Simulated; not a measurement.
# Mo6C9Er6, PBE: a self-consistent calculation at fixed positions

Program: an electronic-structure code (development build), plane waves with its own PAW datasets. The cell is a slab in vacuum. It was generated, and needn't be a real material.

## Input

Lengths are in Å, energies in eV and positions fractional. Keys for the starting density, mixing and convergence are left out.

```yaml
crystal:
  lattice:
    - [3.327083, 0.0, 0.0]
    - [-1.757908, -9.448374, 0.0]
    - [0.0, 0.0, 25.60914628]
  atoms:
    - { symbol: Mo, position: [0.328113, 0.735151, 0.42197177] }
    - { symbol: Mo, position: [0.570512, 0.224302, 0.55061348] }
    - { symbol: Mo, position: [0.867239, 0.705891, 0.66808734] }
    - { symbol: Mo, position: [0.892799, 0.753305, 0.33191267] }
    - { symbol: Mo, position: [0.177492, 0.259343, 0.45034709] }
    - { symbol: Mo, position: [0.361084, 0.745099, 0.57934228] }
    - { symbol: C, position: [0.19796, 0.237693, 0.37658405] }
    - { symbol: C, position: [0.38849, 0.722716, 0.49993367] }
    - { symbol: C, position: [0.653023, 0.253599, 0.61990376] }
    - { symbol: Er, position: [0.546064, 0.064122, 0.37000523] }
    - { symbol: Er, position: [0.828352, 0.554419, 0.50380481] }
    - { symbol: Er, position: [0.028379, 0.03453, 0.63775811] }
    - { symbol: Er, position: [0.703438, 0.468735, 0.37267624] }
    - { symbol: Er, position: [0.955334, 0.976968, 0.49068618] }
    - { symbol: Er, position: [0.206588, 0.439094, 0.62546037] }
    - { symbol: C, position: [0.965782, 0.848022, 0.40657696] }
    - { symbol: C, position: [0.210291, 0.362964, 0.53330456] }
    - { symbol: C, position: [0.433725, 0.845263, 0.66481002] }
    - { symbol: C, position: [0.320531, 0.660671, 0.34068261] }
    - { symbol: C, position: [0.558311, 0.139946, 0.47725776] }
    - { symbol: C, position: [0.911462, 0.632707, 0.60089532] }
kpoints:
  mp_grid: { grid: [6, 2, 1], shift: [0.0, 0.0, 0.0] }
magnetization:
  spin_polarized: false
scf:
  occupations: { method: gaussian, width: 0.0782 }
  lower_state_search: "off"
hamiltonian:
  pseudopotentials: { kind: paw }
  xc: pbe
efield:
  axis: 3
  dipole_correction: true
  amplitude: 0.15
basis:
  ecutwfc: 420
```

## Result

- Free energy: -104502.0251 eV per cell, -4976.2869 eV per atom (its zero depends on the PAW datasets)
- Energy extrapolated to zero smearing: -104501.7691 eV per cell
- Valence electrons: 252
- k-points at the start of the run: 8
- Spin: not polarised

Electrons near each atom are the smooth valence density's integral over a sphere (radii in Å: Mo 1.40, C 1.06, Er 1.40). The spheres may overlap, only waves up to 11 Å⁻¹ are summed, and the values aren't ionic charges.

| Atom | Electrons |
|---|---|
| Mo 1 | 13.35 |
| Mo 2 | 13.35 |
| Mo 3 | 13.05 |
| Mo 4 | 13.32 |
| Mo 5 | 13.13 |
| Mo 6 | 13.24 |
| C 7 | 3.86 |
| C 8 | 3.93 |
| C 9 | 3.93 |
| Er 10 | 20.14 |
| Er 11 | 20.26 |
| Er 12 | 20.00 |
| Er 13 | 20.08 |
| Er 14 | 20.24 |
| Er 15 | 20.21 |
| C 16 | 4.08 |
| C 17 | 3.77 |
| C 18 | 3.70 |
| C 19 | 4.17 |
| C 20 | 4.05 |
| C 21 | 4.38 |

Long-wave Fourier components of the smooth valence density, as its integral over the cell times exp(-iG·r), in electrons:

| h k l | d, Å | Re | Im |
|---|---|---|---|
| 0 0 1 | 25.609 | -196 | 0.33 |
| 0 0 2 | 12.805 | 70.6 | 0.98 |
| 0 1 0 | 9.448 | -3.60 | 13.9 |
| 0 1 1 | 8.864 | 3.71 | -6.34 |
| 0 1 -1 | 8.864 | 2.55 | -3.14 |
| 0 0 3 | 8.536 | 35.0 | -3.57 |
| 0 1 2 | 7.603 | -2.64 | -5.92 |
| 0 1 -2 | 7.603 | -0.71 | -15.8 |
| 0 0 4 | 6.402 | -60.3 | 5.33 |
| 0 1 3 | 6.334 | 0.22 | 2.70 |
| 0 1 -3 | 6.334 | -1.97 | 22.0 |
| 0 1 4 | 5.300 | 3.14 | 16.5 |
| 0 1 -4 | 5.300 | 5.23 | -9.86 |
| 0 0 5 | 5.122 | 14.6 | -4.58 |

This state isn't known to be the ground state.
